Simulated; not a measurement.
# Au4Eu4Sn4, PBE: a self-consistent calculation at fixed positions

Program: an electronic-structure code (development build), plane waves with its own PAW datasets. The cell is a known structure type with other elements put in, at an estimated volume. It was generated, and needn't be a real material.

## Input

Lengths are in Å, energies in eV and positions fractional. Keys for the starting density, mixing and convergence are left out.

```yaml
crystal:
  lattice:
    - [7.619219, 0.0, 0.0]
    - [0.0, 4.76403, 0.0]
    - [0.0, 0.0, 8.497972]
  atoms:
    - { symbol: Au, position: [0.27882, 0.25, 0.38271] }
    - { symbol: Au, position: [0.22118, 0.75, 0.88271] }
    - { symbol: Au, position: [0.77882, 0.25, 0.11729] }
    - { symbol: Au, position: [0.72118, 0.75, 0.61729] }
    - { symbol: Eu, position: [0.02553, 0.25, 0.68298] }
    - { symbol: Eu, position: [0.47447, 0.75, 0.18298] }
    - { symbol: Eu, position: [0.52553, 0.25, 0.81702] }
    - { symbol: Eu, position: [0.97447, 0.75, 0.31702] }
    - { symbol: Sn, position: [0.15551, 0.25, 0.06506] }
    - { symbol: Sn, position: [0.34449, 0.75, 0.56506] }
    - { symbol: Sn, position: [0.65551, 0.25, 0.43494] }
    - { symbol: Sn, position: [0.84449, 0.75, 0.93494] }
kpoints:
  mp_grid: { grid: [3, 4, 2], shift: [0.5, 0.0, 0.0] }
magnetization:
  spin_polarized: false
scf:
  occupations: { method: cold, width: 0.0119 }
  lower_state_search: "off"
hamiltonian:
  pseudopotentials: { kind: paw }
  xc: pbe
basis:
  ecutwfc: 420
```

## Result

- Free energy: -111740.1892 eV per cell, -9311.6824 eV per atom (its zero depends on the PAW datasets)
- Energy extrapolated to zero smearing: -111740.1893 eV per cell
- Valence electrons: 200
- k-points at the start of the run: 12
- Spin: not polarised

Electrons near each atom are the smooth valence density's integral over a sphere (radii in Å: Au 1.40, Eu 1.40, Sn 1.40). The spheres may overlap, only waves up to 11 Å⁻¹ are summed, and the values aren't ionic charges.

| Atom | Electrons |
|---|---|
| Au 1 | 17.87 |
| Au 2 | 17.87 |
| Au 3 | 17.87 |
| Au 4 | 17.87 |
| Eu 5 | 14.69 |
| Eu 6 | 14.69 |
| Eu 7 | 14.69 |
| Eu 8 | 14.69 |
| Sn 9 | 12.26 |
| Sn 10 | 12.26 |
| Sn 11 | 12.26 |
| Sn 12 | 12.26 |

Long-wave Fourier components of the smooth valence density, as its integral over the cell times exp(-iG·r), in electrons:

| h k l | d, Å | Re | Im |
|---|---|---|---|
| 1 0 1 | 5.673 | 10.2 | 0.00 |
| 1 0 -1 | 5.673 | 10.2 | 0.00 |
| 0 0 2 | 4.249 | 1.33 | 0.00 |
| 0 1 1 | 4.156 | -11.4 | 0.00 |
| 0 1 -1 | 4.156 | 11.4 | 0.00 |
| 2 0 0 | 3.810 | -23.1 | 0.00 |
| 1 0 2 | 3.711 | 25.3 | 0.00 |
| 1 0 -2 | 3.711 | -25.3 | 0.00 |
| 1 1 1 | 3.648 | 13.7 | 0.00 |
| 1 1 -1 | 3.648 | 13.7 | 0.00 |
| 1 -1 1 | 3.648 | -13.7 | 0.00 |
| 1 -1 -1 | 3.648 | -13.7 | 0.00 |
| 2 0 1 | 3.476 | 11.5 | 0.00 |
| 2 0 -1 | 3.476 | -11.5 | 0.00 |

A later search on this cell and these settings reached a state 12 meV per atom lower, so the state above isn't the ground state.
